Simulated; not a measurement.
# K2La2Ti2O8, r2SCAN: a self-consistent calculation at fixed positions

Program: an electronic-structure code (development build), plane waves with its own PAW datasets. The cell is strained, with displaced atoms. It was generated, and needn't be a real material.

## Input

Lengths are in Å, energies in eV and positions fractional. Keys for the starting density, mixing and convergence are left out.

```yaml
crystal:
  lattice:
    - [4.015375, -0.022917, 0.002423]
    - [-0.022917, 3.973895, 0.031053]
    - [0.008496, 0.108879, 13.543274]
  atoms:
    - { symbol: K, position: [0.259865, 0.254127, 0.594121] }
    - { symbol: K, position: [0.749641, 0.759117, 0.403805] }
    - { symbol: La, position: [0.248165, 0.232358, 0.896654] }
    - { symbol: La, position: [0.738115, 0.747952, 0.109049] }
    - { symbol: Ti, position: [0.748111, 0.742887, 0.743996] }
    - { symbol: Ti, position: [0.237541, 0.250516, 0.259375] }
    - { symbol: O, position: [0.750181, 0.244039, 0.773791] }
    - { symbol: O, position: [0.240309, 0.735704, 0.766815] }
    - { symbol: O, position: [0.244908, 0.754527, 0.226607] }
    - { symbol: O, position: [0.751649, 0.260565, 0.228062] }
    - { symbol: O, position: [0.253709, 0.251376, 0.394018] }
    - { symbol: O, position: [0.751814, 0.750022, 0.608009] }
    - { symbol: O, position: [0.246908, 0.254014, 0.069038] }
    - { symbol: O, position: [0.743597, 0.739611, 0.931277] }
kpoints:
  mp_grid: { grid: [5, 5, 2], shift: [0.0, 0.0, 0.5] }
magnetization:
  spin_polarized: false
scf:
  occupations: { method: gaussian, width: 0.0753 }
  lower_state_search: "off"
hamiltonian:
  pseudopotentials: { kind: paw }
  xc: r2scan
basis:
  ecutwfc: 500
```

## Result

- Free energy: -25195.6521 eV per cell, -1799.6894 eV per atom (its zero depends on the PAW datasets)
- Energy extrapolated to zero smearing: -25195.6521 eV per cell
- Valence electrons: 112
- k-points at the start of the run: 25
- Spin: not polarised

Electrons near each atom are the smooth valence density's integral over a sphere (radii in Å: K 1.40, La 1.40, Ti 1.40, O 0.95). The spheres may overlap, only waves up to 11 Å⁻¹ are summed, and the values aren't ionic charges.

| Atom | Electrons |
|---|---|
| K 1 | 7.86 |
| K 2 | 7.86 |
| La 3 | 8.12 |
| La 4 | 8.13 |
| Ti 5 | 11.53 |
| Ti 6 | 11.53 |
| O 7 | 5.73 |
| O 8 | 5.72 |
| O 9 | 5.73 |
| O 10 | 5.73 |
| O 11 | 5.65 |
| O 12 | 5.64 |
| O 13 | 5.63 |
| O 14 | 5.61 |

Long-wave Fourier components of the smooth valence density, as its integral over the cell times exp(-iG·r), in electrons:

| h k l | d, Å | Re | Im |
|---|---|---|---|
| 0 0 1 | 13.542 | 5.48 | -0.26 |
| 0 0 2 | 6.771 | -23.3 | -0.05 |
| 0 0 3 | 4.514 | -0.73 | 0.02 |
| 1 0 0 | 4.015 | 0.18 | 0.04 |
| 0 1 0 | 3.973 | -0.64 | 0.01 |
| 1 0 1 | 3.851 | -13.6 | -0.27 |
| 1 0 -1 | 3.848 | 13.7 | 0.86 |
| 0 1 1 | 3.829 | -13.8 | -0.36 |
| 0 1 -1 | 3.796 | 13.5 | 0.32 |
| 1 0 2 | 3.456 | 0.87 | -0.15 |
| 1 0 -2 | 3.451 | -3.48 | -0.98 |
| 0 1 2 | 3.451 | 3.90 | 0.18 |
| 0 1 -2 | 3.403 | -2.40 | -1.53 |
| 0 0 4 | 3.385 | 4.66 | 0.46 |

This state isn't known to be the ground state.
